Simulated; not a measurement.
# K4HgP, r2SCAN: a self-consistent calculation at fixed positions

Program: an electronic-structure code (development build), plane waves with its own PAW datasets. The cell is a crystal's, with a point defect. It was generated, and needn't be a real material.

## Input

Lengths are in Å, energies in eV and positions fractional. Keys for the starting density, mixing and convergence are left out.

```yaml
crystal:
  lattice:
    - [2.905598, 5.075888, 0.049564]
    - [-2.891853, 5.067953, 0.000951]
    - [0.072504, -3.335031, 9.10954]
  atoms:
    - { symbol: K, position: [0.394481, 0.387629, 0.161504] }
    - { symbol: K, position: [0.597691, 0.646682, 0.834393] }
    - { symbol: Hg, position: [0.032894, 0.966873, 0.990089] }
    - { symbol: P, position: [0.088985, 0.07548, 0.247351] }
    - { symbol: K, position: [0.21944, 0.182457, 0.597308] }
    - { symbol: K, position: [0.796502, 0.809611, 0.393051] }
kpoints:
  mp_grid: { grid: [4, 4, 2], shift: [0.0, 0.0, 0.0] }
magnetization:
  spin_polarized: false
scf:
  occupations: { method: methfessel_paxton, width: 0.061 }
  lower_state_search: "off"
hamiltonian:
  pseudopotentials: { kind: paw }
  xc: r2scan
basis:
  ecutwfc: 500
```

## Result

- Free energy: -20758.0135 eV per cell, -3459.6689 eV per atom (its zero depends on the PAW datasets)
- Energy extrapolated to zero smearing: -20758.0131 eV per cell
- Valence electrons: 61
- k-points at the start of the run: 20
- Spin: not polarised

Electrons near each atom are the smooth valence density's integral over a sphere (radii in Å: K 1.40, Hg 1.40, P 1.39). The spheres may overlap, only waves up to 11 Å⁻¹ are summed, and the values aren't ionic charges.

| Atom | Electrons |
|---|---|
| K 1 | 7.82 |
| K 2 | 7.81 |
| Hg 3 | 18.66 |
| P 4 | 4.40 |
| K 5 | 7.82 |
| K 6 | 7.81 |

Long-wave Fourier components of the smooth valence density, as its integral over the cell times exp(-iG·r), in electrons:

| h k l | d, Å | Re | Im |
|---|---|---|---|
| 0 0 1 | 9.125 | 14.3 | -3.80 |
| 1 1 -1 | 4.978 | 13.0 | 1.63 |
| 1 0 0 | 4.973 | 11.8 | -5.83 |
| 0 1 0 | 4.936 | 15.6 | 2.94 |
| 1 1 0 | 4.771 | 9.17 | -2.81 |
| 0 1 -1 | 4.734 | 9.94 | 5.07 |
| 1 0 -1 | 4.699 | 8.67 | -0.70 |
| 0 0 2 | 4.562 | 9.86 | 2.20 |
| 1 0 1 | 4.096 | 6.88 | -5.22 |
| 1 1 -2 | 4.055 | 6.34 | 1.50 |
| 0 1 1 | 4.033 | 4.15 | 2.84 |
| 1 1 1 | 3.739 | 34.8 | -0.97 |
| 0 1 -2 | 3.721 | 35.2 | 0.39 |
| 1 0 -2 | 3.672 | 33.5 | -4.73 |

This state isn't known to be the ground state.
